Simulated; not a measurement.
# ClLuO4As2, r2SCAN: a self-consistent calculation at fixed positions

Program: an electronic-structure code (development build), plane waves with its own PAW datasets. The cell is a known structure type with other elements put in, at an estimated volume, with no exact symmetry. It was generated, and needn't be a real material.

## Input

Lengths are in Å, energies in eV and positions fractional. Keys for the starting density, mixing and convergence are left out.

```yaml
crystal:
  lattice:
    - [3.75174907, -0.02589572, -0.05506945]
    - [-0.02589572, 3.69680852, -0.04307629]
    - [-0.12756117, -0.09978122, 8.48167555]
  atoms:
    - { symbol: Cl, position: [0.981754, 0.985502, 0.494827] }
    - { symbol: Lu, position: [0.993989, 0.002681, 0.99296] }
    - { symbol: O, position: [0.4972, 0.996691, 0.849648] }
    - { symbol: O, position: [0.005375, 0.520978, 0.849831] }
    - { symbol: O, position: [0.501303, 0.012681, 0.152674] }
    - { symbol: O, position: [0.994836, 0.500448, 0.149029] }
    - { symbol: As, position: [0.494431, 0.496336, 0.716474] }
    - { symbol: As, position: [0.507349, 0.490974, 0.279962] }
kpoints:
  mp_grid: { grid: [5, 5, 2], shift: [0.0, 0.5, 0.0] }
magnetization:
  spin_polarized: false
scf:
  occupations: { method: fermi_dirac, width: 0.0855 }
  lower_state_search: "off"
hamiltonian:
  pseudopotentials: { kind: paw }
  xc: r2scan
basis:
  ecutwfc: 500
```

## Result

- Free energy: -27834.0810 eV per cell, -3479.2601 eV per atom (its zero depends on the PAW datasets)
- Energy extrapolated to zero smearing: -27834.0807 eV per cell
- Valence electrons: 86
- k-points at the start of the run: 26
- Spin: not polarised

Electrons near each atom are the smooth valence density's integral over a sphere (radii in Å: Cl 1.28, Lu 1.40, O 0.95, As 1.40). The spheres may overlap, only waves up to 11 Å⁻¹ are summed, and the values aren't ionic charges.

| Atom | Electrons |
|---|---|
| Cl 1 | 6.16 |
| Lu 2 | 23.19 |
| O 3 | 5.69 |
| O 4 | 5.70 |
| O 5 | 5.68 |
| O 6 | 5.68 |
| As 7 | 13.54 |
| As 8 | 13.63 |

Long-wave Fourier components of the smooth valence density, as its integral over the cell times exp(-iG·r), in electrons:

| h k l | d, Å | Re | Im |
|---|---|---|---|
| 0 0 1 | 8.477 | 25.1 | 0.71 |
| 0 0 2 | 4.239 | -3.10 | 1.64 |
| 1 0 0 | 3.750 | 1.70 | 1.32 |
| 0 1 0 | 3.696 | 1.70 | -0.41 |
| 1 0 -1 | 3.468 | 17.6 | -0.63 |
| 0 1 -1 | 3.418 | 19.8 | -1.03 |
| 1 0 1 | 3.392 | 19.9 | 0.97 |
| 0 1 1 | 3.359 | 17.3 | 0.39 |
| 1 0 -2 | 2.851 | 37.6 | -1.08 |
| 0 0 3 | 2.826 | 7.49 | 2.34 |
| 0 1 -2 | 2.819 | 37.7 | -1.56 |
| 1 0 2 | 2.768 | 36.7 | 2.85 |
| 0 1 2 | 2.753 | 35.4 | 2.69 |
| 1 -1 0 | 2.651 | 20.4 | -0.72 |

This state isn't known to be the ground state.
